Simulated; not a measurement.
# Er2Si2Fe8, PBE: a self-consistent calculation at fixed positions

Program: an electronic-structure code (development build), plane waves with its own PAW datasets. The cell is a known structure type with other elements put in, then strained and with its atoms displaced. It was generated, and needn't be a real material.

## Input

Lengths are in Å, energies in eV and positions fractional. Keys for the starting density, mixing and convergence are left out.

```yaml
crystal:
  lattice:
    - [5.132533, 0.004011, -0.003387]
    - [-2.562792, 4.471339, 0.005833]
    - [-0.004701, 0.006634, 7.147705]
  atoms:
    - { symbol: Er, position: [0.976136, 0.937715, 0.970032] }
    - { symbol: Si, position: [0.317516, 0.624844, 0.499489] }
    - { symbol: Si, position: [0.661698, 0.402013, 0.510768] }
    - { symbol: Fe, position: [0.45858, 0.967276, 0.239187] }
    - { symbol: Fe, position: [0.554794, 0.538938, 0.271817] }
    - { symbol: Fe, position: [0.966242, 0.487706, 0.278525] }
    - { symbol: Fe, position: [0.958142, 0.526551, 0.70085] }
    - { symbol: Fe, position: [0.530202, 0.546587, 0.703712] }
    - { symbol: Fe, position: [0.497955, 0.98453, 0.719034] }
    - { symbol: Er, position: [0.990736, 0.948628, 0.448385] }
    - { symbol: Fe, position: [0.309854, 0.606713, 0.008429] }
    - { symbol: Fe, position: [0.679447, 0.260461, 0.95161] }
kpoints:
  mp_grid: { grid: [4, 4, 3], shift: [0.5, 0.0, 0.5] }
magnetization:
  spin_polarized: false
scf:
  occupations: { method: fermi_dirac }
  lower_state_search: "off"
hamiltonian:
  pseudopotentials: { kind: paw }
  xc: pbe
basis:
  ecutwfc: 420
```

## Result

- Free energy: -61282.0397 eV per cell, -5106.8366 eV per atom (its zero depends on the PAW datasets)
- Energy extrapolated to zero smearing: -61281.2610 eV per cell
- Valence electrons: 180
- k-points at the start of the run: 24
- Spin: not polarised

Electrons near each atom are the smooth valence density's integral over a sphere (radii in Å: Er 1.40, Si 1.40, Fe 1.40). The spheres may overlap, only waves up to 11 Å⁻¹ are summed, and the values aren't ionic charges.

| Atom | Electrons |
|---|---|
| Er 1 | 20.07 |
| Si 2 | 4.78 |
| Si 3 | 6.07 |
| Fe 4 | 15.91 |
| Fe 5 | 16.52 |
| Fe 6 | 16.31 |
| Fe 7 | 16.68 |
| Fe 8 | 16.87 |
| Fe 9 | 16.27 |
| Er 10 | 20.36 |
| Fe 11 | 15.75 |
| Fe 12 | 16.00 |

Long-wave Fourier components of the smooth valence density, as its integral over the cell times exp(-iG·r), in electrons:

| h k l | d, Å | Re | Im |
|---|---|---|---|
| 0 0 1 | 7.148 | 7.96 | 0.06 |
| 0 1 0 | 4.473 | -8.24 | 20.3 |
| 1 0 0 | 4.455 | -4.12 | 13.2 |
| 1 -1 0 | 4.449 | -8.18 | -9.80 |
| 0 1 1 | 3.795 | 4.78 | -6.26 |
| 0 1 -1 | 3.789 | -0.78 | -4.47 |
| 1 0 -1 | 3.781 | -0.83 | 2.28 |
| 1 -1 -1 | 3.781 | -12.2 | 12.2 |
| 1 0 1 | 3.780 | -13.0 | -6.82 |
| 1 -1 1 | 3.774 | -9.94 | 4.14 |
| 0 0 2 | 3.574 | -14.7 | 8.39 |
| 0 1 2 | 2.795 | 34.6 | 10.3 |
| 0 1 -2 | 2.790 | 23.8 | -15.8 |
| 1 -1 -2 | 2.789 | 24.8 | -7.44 |

This state isn't known to be the ground state.
